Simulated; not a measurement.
# NiO2Ag2, BLYP: a self-consistent calculation at fixed positions

Program: an electronic-structure code (development build), plane waves with its own PAW datasets. The cell is strained, with displaced atoms. It was generated, and needn't be a real material.

## Input

Lengths are in Å, energies in eV and positions fractional. Keys for the starting density, mixing and convergence are left out.

```yaml
crystal:
  lattice:
    - [-0.060783, 2.846378, -0.040506]
    - [2.487107, -1.475829, 0.021454]
    - [-0.853109, 1.55233, -7.981224]
  atoms:
    - { symbol: Ni, position: [0.006367, 0.004688, 0.998807] }
    - { symbol: O, position: [0.387147, 0.655231, 0.873381] }
    - { symbol: O, position: [0.601363, 0.345025, 0.125776] }
    - { symbol: Ag, position: [0.800501, 0.217194, 0.63862] }
    - { symbol: Ag, position: [0.211817, 0.78794, 0.362591] }
kpoints:
  mp_grid: { grid: [7, 7, 3], shift: [0.0, 0.5, 0.0] }
magnetization:
  spin_polarized: false
scf:
  occupations: { method: fermi_dirac }
  lower_state_search: "off"
hamiltonian:
  pseudopotentials: { kind: paw }
  xc: blyp
basis:
  ecutwfc: 420
```

## Result

- Free energy: -22195.1844 eV per cell, -4439.0369 eV per atom (its zero depends on the PAW datasets)
- Energy extrapolated to zero smearing: -22195.1350 eV per cell
- Valence electrons: 68
- k-points at the start of the run: 74
- Spin: not polarised

Electrons near each atom are the smooth valence density's integral over a sphere (radii in Å: Ni 1.38, O 0.95, Ag 1.40). The spheres may overlap, only waves up to 11 Å⁻¹ are summed, and the values aren't ionic charges.

| Atom | Electrons |
|---|---|
| Ni 1 | 18.73 |
| O 2 | 5.69 |
| O 3 | 5.68 |
| Ag 4 | 18.18 |
| Ag 5 | 18.17 |

Long-wave Fourier components of the smooth valence density, as the integral over the cell of the density times exp(-iG·r), in electrons:

| h k l | d, Å | Re | Im |
|---|---|---|---|
| 0 0 1 | 7.958 | 2.16 | 0.24 |
| 0 0 2 | 3.979 | 10.1 | 0.26 |
| 0 0 3 | 2.653 | 26.3 | 0.01 |
| 1 -1 1 | 2.500 | 10.7 | -0.39 |
| 0 1 0 | 2.442 | 12.5 | -0.43 |
| 1 -1 0 | 2.442 | -7.06 | 0.27 |
| 0 1 -1 | 2.405 | -5.10 | -0.22 |
| 1 0 0 | 2.398 | 11.9 | -0.91 |
| 1 0 1 | 2.379 | -7.67 | 0.39 |
| 1 -1 2 | 2.333 | 16.9 | -0.63 |
| 0 1 1 | 2.270 | 16.4 | -0.50 |
| 1 0 -1 | 2.221 | 15.1 | -1.14 |
| 1 -1 -1 | 2.198 | 33.4 | -0.38 |
| 0 1 -2 | 2.183 | 34.2 | -0.68 |

This state isn't known to be the ground state. Spin polarisation was switched off, and a magnetic state may lie much lower.
